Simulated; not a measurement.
# I6Y2, r2SCAN: a self-consistent calculation at fixed positions

Program: an electronic-structure code (development build), plane waves with its own PAW datasets. The cell is strained, with displaced atoms. It was generated, and needn't be a real material.

## Input

Lengths are in Å, energies in eV and positions fractional. Keys for the starting density, mixing and convergence are left out.

```yaml
crystal:
  lattice:
    - [7.400627, -0.00572, 0.008265]
    - [-3.705268, 6.425823, 0.035273]
    - [-3.694281, 2.18615, 6.725659]
  atoms:
    - { symbol: I, position: [0.075551, 0.596673, 0.243275] }
    - { symbol: I, position: [0.417692, 0.254259, 0.252746] }
    - { symbol: I, position: [0.752941, 0.918694, 0.24085] }
    - { symbol: I, position: [0.917807, 0.4196, 0.741231] }
    - { symbol: I, position: [0.597323, 0.763549, 0.760122] }
    - { symbol: I, position: [0.240625, 0.064319, 0.744353] }
    - { symbol: "Y", position: [0.161448, 0.835897, 0.489387] }
    - { symbol: "Y", position: [0.839368, 0.166684, 0.509946] }
kpoints:
  mp_grid: { grid: [3, 3, 3], shift: [0.0, 0.0, 0.5] }
magnetization:
  spin_polarized: false
scf:
  occupations: { method: fermi_dirac }
  lower_state_search: "off"
hamiltonian:
  pseudopotentials: { kind: paw }
  xc: r2scan
basis:
  ecutwfc: 500
```

## Result

- Free energy: -52900.4474 eV per cell, -6612.5559 eV per atom (its zero depends on the PAW datasets)
- Energy extrapolated to zero smearing: -52900.4474 eV per cell
- Valence electrons: 124
- k-points at the start of the run: 14
- Spin: not polarised

Electrons near each atom are the smooth valence density's integral over a sphere (radii in Å: I 1.40, Y 1.40). The spheres may overlap, only waves up to 11 Å⁻¹ are summed, and the values aren't ionic charges.

| Atom | Electrons |
|---|---|
| I 1 | 15.18 |
| I 2 | 15.17 |
| I 3 | 15.16 |
| I 4 | 15.18 |
| I 5 | 15.17 |
| I 6 | 15.19 |
| Y 7 | 8.82 |
| Y 8 | 8.78 |

Long-wave Fourier components of the smooth valence density, as the integral over the cell of the density times exp(-iG·r), in electrons:

| h k l | d, Å | Re | Im |
|---|---|---|---|
| 0 0 1 | 6.716 | -17.1 | -0.09 |
| 1 -1 -1 | 6.122 | 10.9 | 3.42 |
| 1 0 0 | 6.121 | 11.3 | 1.72 |
| 0 1 0 | 6.097 | 11.0 | 2.58 |
| 0 1 1 | 5.446 | -7.66 | 4.00 |
| 1 -1 0 | 5.402 | -7.76 | -2.42 |
| 1 0 -1 | 5.387 | -8.08 | 0.32 |
| 1 0 1 | 3.976 | -8.70 | 2.02 |
| 1 -1 -2 | 3.970 | -6.73 | -0.17 |
| 0 1 -1 | 3.940 | -6.28 | 0.86 |
| 1 -2 -1 | 3.709 | -25.5 | -0.20 |
| 1 1 0 | 3.704 | -21.9 | 0.91 |
| 2 -1 -1 | 3.700 | -20.7 | 0.33 |
| 0 1 2 | 3.433 | 2.05 | -1.89 |

This state isn't known to be the ground state.
